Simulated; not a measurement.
# OsBa2, r2SCAN: a self-consistent calculation at fixed positions

Program: an electronic-structure code (development build), plane waves with its own PAW datasets. The cell is a known structure type with other elements put in, at an estimated volume. It was generated, and needn't be a real material.

## Input

Lengths are in Å, energies in eV and positions fractional. Keys for the starting density, mixing and convergence are left out.

```yaml
crystal:
  lattice:
    - [0.0, 4.16579723, 0.0]
    - [4.16579723, 0.0, 0.0]
    - [2.08289912, 2.08289912, -7.41106275]
  atoms:
    - { symbol: Os, position: [0.0, 0.0, 0.0] }
    - { symbol: Ba, position: [0.37, 0.37, 0.26] }
    - { symbol: Ba, position: [0.63, 0.63, 0.74] }
kpoints:
  mp_grid: { grid: [5, 5, 3], shift: [0.0, 0.0, 0.0] }
magnetization:
  spin_polarized: false
scf:
  occupations: { method: fermi_dirac }
  lower_state_search: "off"
hamiltonian:
  pseudopotentials: { kind: paw }
  xc: r2scan
basis:
  ecutwfc: 500
```

## Result

- Free energy: -23323.7726 eV per cell, -7774.5909 eV per atom (its zero depends on the PAW datasets)
- Energy extrapolated to zero smearing: -23323.6956 eV per cell
- Valence electrons: 36
- k-points at the start of the run: 24
- Spin: not polarised

Electrons near each atom are the smooth valence density's integral over a sphere (radii in Å: Os 1.40, Ba 1.40). The spheres may overlap, only waves up to 11 Å⁻¹ are summed, and the values aren't ionic charges.

| Atom | Electrons |
|---|---|
| Os 1 | 14.45 |
| Ba 2 | 7.36 |
| Ba 3 | 7.36 |

Long-wave Fourier components of the smooth valence density, as its integral over the cell times exp(-iG·r), in electrons:

| h k l | d, Å | Re | Im |
|---|---|---|---|
| 0 0 1 | 7.411 | 13.8 | 0.00 |
| 0 1 0 | 4.010 | 4.55 | 0.00 |
| 0 1 1 | 4.010 | 4.55 | 0.00 |
| 1 0 0 | 4.010 | 4.55 | 0.00 |
| 1 0 1 | 4.010 | 4.55 | 0.00 |
| 0 0 2 | 3.705 | 1.50 | 0.00 |
| 0 1 2 | 3.185 | 15.4 | 0.00 |
| 1 0 2 | 3.185 | 15.4 | 0.00 |
| 1 0 -1 | 3.185 | 15.4 | 0.00 |
| 0 1 -1 | 3.185 | 15.4 | 0.00 |
| 1 -1 0 | 2.946 | 15.6 | 0.00 |
| 1 1 1 | 2.946 | 15.5 | 0.00 |
| 1 -1 1 | 2.737 | 7.66 | 0.00 |
| 1 -1 -1 | 2.737 | 7.66 | 0.00 |

This state isn't known to be the ground state.
